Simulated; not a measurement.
# PtF6Zn, r2SCAN: a self-consistent calculation at fixed positions

Program: an electronic-structure code (development build), plane waves with its own PAW datasets. The cell is disordered. It was generated, and needn't be a real material.

## Input

Lengths are in Å, energies in eV and positions fractional. Keys for the starting density, mixing and convergence are left out.

```yaml
crystal:
  lattice:
    - [4.507071, -0.541459, -1.119076]
    - [-0.045715, 5.347857, 0.898905]
    - [0.028758, -0.712754, 4.410691]
  atoms:
    - { symbol: Pt, position: [0.969589, 0.401853, 0.466683] }
    - { symbol: F, position: [0.373431, 0.144705, 0.842985] }
    - { symbol: F, position: [0.430495, 0.139146, 0.408278] }
    - { symbol: F, position: [0.28789, 0.785019, 0.254304] }
    - { symbol: F, position: [0.424806, 0.461548, 0.184045] }
    - { symbol: F, position: [0.589305, 0.494296, 0.800233] }
    - { symbol: F, position: [0.32847, 0.766917, 0.81401] }
    - { symbol: Zn, position: [0.864414, 0.980862, 0.947234] }
kpoints:
  mp_grid: { grid: [4, 4, 4], shift: [0.0, 0.0, 0.0] }
magnetization:
  spin_polarized: false
scf:
  occupations: { method: fermi_dirac }
  lower_state_search: "off"
hamiltonian:
  pseudopotentials: { kind: paw }
  xc: r2scan
basis:
  ecutwfc: 500
```

## Result

- Free energy: -20701.0657 eV per cell, -2587.6332 eV per atom (its zero depends on the PAW datasets)
- Energy extrapolated to zero smearing: -20700.8864 eV per cell
- Valence electrons: 72
- k-points at the start of the run: 36
- Spin: not polarised

Electrons near each atom are the smooth valence density's integral over a sphere (radii in Å: Pt 1.40, F 0.96, Zn 1.40). The spheres may overlap, only waves up to 11 Å⁻¹ are summed, and the values aren't ionic charges.

| Atom | Electrons |
|---|---|
| Pt 1 | 16.23 |
| F 2 | 6.51 |
| F 3 | 6.49 |
| F 4 | 6.49 |
| F 5 | 6.48 |
| F 6 | 6.52 |
| F 7 | 6.51 |
| Zn 8 | 10.38 |

Long-wave Fourier components of the smooth valence density, as the integral over the cell of the density times exp(-iG·r), in electrons:

| h k l | d, Å | Re | Im |
|---|---|---|---|
| 0 1 0 | 5.349 | -4.61 | -6.57 |
| 1 0 0 | 4.507 | -5.25 | -8.30 |
| 0 0 1 | 4.365 | 0.54 | 1.84 |
| 1 -1 0 | 3.765 | -6.39 | 0.07 |
| 1 0 -1 | 3.535 | -2.78 | 4.12 |
| 0 1 -1 | 3.431 | 14.0 | 5.66 |
| 0 1 1 | 3.335 | 11.5 | 14.9 |
| 1 1 0 | 3.197 | 5.04 | -3.17 |
| 1 -1 -1 | 3.104 | 16.0 | -3.17 |
| 1 0 1 | 2.847 | -12.4 | 0.00 |
| 1 1 -1 | 2.816 | 13.6 | 10.3 |
| 0 2 0 | 2.675 | 8.54 | 6.84 |
| 1 -1 1 | 2.652 | 19.7 | 7.80 |
| 1 -2 0 | 2.486 | 9.10 | 2.59 |

This state isn't known to be the ground state.
